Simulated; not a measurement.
# SeLu, PBE: a self-consistent calculation at fixed positions

Program: an electronic-structure code (development build), plane waves with its own PAW datasets. The cell is a known structure type with other elements put in, then strained and with its atoms displaced. It was generated, and needn't be a real material.

## Input

Lengths are in Å, energies in eV and positions fractional. Keys for the starting density, mixing and convergence are left out.

```yaml
crystal:
  lattice:
    - [3.760344, -0.094655, -0.067566]
    - [-0.094655, 3.596513, -0.037862]
    - [-0.067566, -0.037862, 3.662524]
  atoms:
    - { symbol: Se, position: [0.96553, 0.053552, 0.070896] }
    - { symbol: Lu, position: [0.509071, 0.494986, 0.502818] }
kpoints:
  mp_grid: { grid: [5, 5, 5], shift: [0.5, 0.0, 0.0] }
magnetization:
  spin_polarized: false
scf:
  occupations: { method: fermi_dirac }
  lower_state_search: "off"
hamiltonian:
  pseudopotentials: { kind: paw }
  xc: pbe
basis:
  ecutwfc: 420
```

## Result

- Free energy: -20203.8407 eV per cell, -10101.9204 eV per atom (its zero depends on the PAW datasets)
- Energy extrapolated to zero smearing: -20203.8113 eV per cell
- Valence electrons: 41
- k-points at the start of the run: 63
- Spin: not polarised

Electrons near each atom are the smooth valence density's integral over a sphere (radii in Å: Se 1.40, Lu 1.40). The spheres may overlap, only waves up to 11 Å⁻¹ are summed, and the values aren't ionic charges.

| Atom | Electrons |
|---|---|
| Se 1 | 15.04 |
| Lu 2 | 22.77 |

Long-wave Fourier components of the smooth valence density, as its integral over the cell times exp(-iG·r), in electrons:

| h k l | d, Å | Re | Im |
|---|---|---|---|
| 1 0 0 | 3.755 | -7.08 | 3.78 |
| 0 0 1 | 3.660 | -7.94 | -4.98 |
| 0 1 0 | 3.592 | -7.35 | -4.63 |
| 1 0 -1 | 2.671 | 23.9 | 5.53 |
| 1 -1 0 | 2.666 | 24.4 | 3.84 |
| 0 1 -1 | 2.593 | 25.3 | 1.83 |
| 1 0 1 | 2.573 | 25.0 | -3.37 |
| 0 1 1 | 2.536 | 22.2 | -6.56 |
| 1 1 0 | 2.531 | 24.9 | -1.54 |
| 1 -1 -1 | 2.165 | -9.00 | 7.93 |
| 1 -1 1 | 2.145 | -5.14 | 2.30 |
| 1 1 -1 | 2.122 | -5.55 | 2.70 |
| 1 1 1 | 2.043 | -6.17 | -3.64 |
| 2 0 0 | 1.877 | 18.3 | 1.69 |

This state isn't known to be the ground state.
